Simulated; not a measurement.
# Te, PBE: a self-consistent calculation at fixed positions

Program: an electronic-structure code (development build), plane waves with its own PAW datasets. The system is an isolated atom, molecule or cluster in a periodic box.

## Input

Lengths are in Å, energies in eV and positions fractional. Keys for the starting density, mixing and convergence are left out.

```yaml
crystal:
  lattice:
    - [5.367138, 0.0, 0.0]
    - [0.0, 8.514683, 0.0]
    - [0.0, 0.0, 9.524996]
  atoms:
    - { symbol: Te, position: [0.379936, 0.395577, 0.826689] }
kpoints:
  mp_grid: { grid: [1, 1, 1], shift: [0.0, 0.0, 0.0] }
magnetization:
  spin_polarized: false
scf:
  occupations: { method: fermi_dirac }
  lower_state_search: "off"
hamiltonian:
  pseudopotentials: { kind: paw }
  xc: pbe
basis:
  ecutwfc: 420
```

## Result

- Free energy: -6977.0422 eV per cell, -6977.0422 eV per atom (its zero depends on the PAW datasets)
- Energy extrapolated to zero smearing: -6976.8565 eV per cell
- Valence electrons: 16
- k-points at the start of the run: 1
- Spin: not polarised

Electrons near each atom are the smooth valence density's integral over a sphere (radii in Å: Te 1.40). The spheres may overlap, only waves up to 11 Å⁻¹ are summed, and the values aren't ionic charges.

| Atom | Electrons |
|---|---|
| Te 1 | 13.82 |

Long-wave Fourier components of the smooth valence density, as its integral over the cell times exp(-iG·r), in electrons:

| h k l | d, Å | Re | Im |
|---|---|---|---|
| 0 0 1 | 9.525 | 6.92 | 13.2 |
| 0 1 0 | 8.515 | -11.6 | -8.97 |
| 0 1 1 | 6.348 | 2.39 | -13.6 |
| 0 1 -1 | 6.348 | -12.5 | 5.79 |
| 1 0 0 | 5.367 | -9.65 | -9.06 |
| 0 0 2 | 4.763 | -7.10 | 10.2 |
| 1 0 1 | 4.676 | 3.36 | -12.0 |
| 1 0 -1 | 4.676 | -11.8 | 4.10 |
| 1 1 0 | 4.540 | 1.97 | 12.2 |
| 1 -1 0 | 4.540 | 12.3 | 1.21 |
| 0 2 0 | 4.257 | 3.02 | 11.4 |
| 0 1 2 | 4.157 | 11.1 | -3.52 |
| 0 1 -2 | 4.157 | -0.57 | 11.6 |
| 1 1 1 | 4.099 | -9.35 | 6.99 |

This state isn't known to be the ground state.
